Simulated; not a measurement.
# Y4O8Cu4, PBE: a self-consistent calculation at fixed positions

Program: an electronic-structure code (development build), plane waves with its own PAW datasets. The cell matches entry 1531596 of the Crystallography Open Database, at 0.983 times its volume per atom.

## Input

Lengths are in Å, energies in eV and positions fractional. Keys for the starting density, mixing and convergence are left out.

```yaml
crystal:
  lattice:
    - [7.03673316, 0.0, 0.0]
    - [-1.75918329, 3.04699077, 0.0]
    - [0.0, 0.0, 11.33747821]
  atoms:
    - { symbol: "Y", position: [0.0, 0.0, 0.0] }
    - { symbol: "Y", position: [0.5, 0.0, 0.0] }
    - { symbol: "Y", position: [0.0, 0.0, 0.5] }
    - { symbol: "Y", position: [0.5, 0.0, 0.5] }
    - { symbol: O, position: [0.16665, 0.6667, 0.0905] }
    - { symbol: O, position: [0.66665, 0.6667, 0.0905] }
    - { symbol: O, position: [0.3333, 0.3333, 0.5905] }
    - { symbol: O, position: [0.8333, 0.3333, 0.5905] }
    - { symbol: O, position: [0.16665, 0.6667, 0.4095] }
    - { symbol: O, position: [0.66665, 0.6667, 0.4095] }
    - { symbol: O, position: [0.33335, 0.3334, 0.9095] }
    - { symbol: O, position: [0.83335, 0.3334, 0.9095] }
    - { symbol: Cu, position: [0.16665, 0.6667, 0.25] }
    - { symbol: Cu, position: [0.66665, 0.6667, 0.25] }
    - { symbol: Cu, position: [0.3333, 0.3333, 0.75] }
    - { symbol: Cu, position: [0.8333, 0.3333, 0.75] }
kpoints:
  mp_grid: { grid: [3, 6, 2], shift: [0.5, 0.0, 0.0] }
magnetization:
  spin_polarized: true
scf:
  occupations: { method: cold, width: 0.0308 }
hamiltonian:
  pseudopotentials: { kind: paw }
  xc: pbe
basis:
  ecutwfc: 420
```

## Result

- Free energy: -46453.2181 eV per cell, -2903.3261 eV per atom (its zero depends on the PAW datasets)
- Energy extrapolated to zero smearing: -46453.2181 eV per cell
- Valence electrons: 168
- k-points at the start of the run: 20
- Spin: collinear, with every site's spin moment under 0.01 μB

Electrons near each atom are the smooth valence density's integral over a sphere (radii in Å: Y 1.40, O 0.95, Cu 1.40). The spheres may overlap, only waves up to 11 Å⁻¹ are summed, and the values aren't ionic charges.

| Atom | Electrons |
|---|---|
| Y 1 | 9.06 |
| Y 2 | 9.06 |
| Y 3 | 9.06 |
| Y 4 | 9.06 |
| O 5 | 5.76 |
| O 6 | 5.76 |
| O 7 | 5.76 |
| O 8 | 5.76 |
| O 9 | 5.76 |
| O 10 | 5.76 |
| O 11 | 5.76 |
| O 12 | 5.76 |
| Cu 13 | 19.12 |
| Cu 14 | 19.12 |
| Cu 15 | 19.12 |
| Cu 16 | 19.12 |

Long-wave Fourier components of the smooth valence density, as its integral over the cell times exp(-iG·r), in electrons:

| h k l | d, Å | Re | Im |
|---|---|---|---|
| 0 0 2 | 5.669 | -16.8 | 0.00 |
| 2 0 0 | 3.047 | -26.2 | -0.01 |
| 2 -1 0 | 3.047 | -26.2 | -0.01 |
| 0 1 0 | 3.047 | -26.2 | 0.00 |
| 2 0 1 | 2.943 | -66.5 | -0.02 |
| 2 0 -1 | 2.943 | 66.5 | 0.02 |
| 2 -1 1 | 2.943 | 66.5 | 0.02 |
| 2 -1 -1 | 2.943 | -66.5 | -0.02 |
| 0 1 1 | 2.943 | 66.5 | 0.00 |
| 0 1 -1 | 2.943 | -66.5 | 0.01 |
| 0 0 4 | 2.834 | 54.5 | 0.00 |
| 2 0 2 | 2.684 | 39.0 | 0.01 |
| 2 0 -2 | 2.684 | 39.0 | 0.00 |
| 2 -1 2 | 2.684 | 39.0 | 0.01 |

This state isn't known to be the ground state.
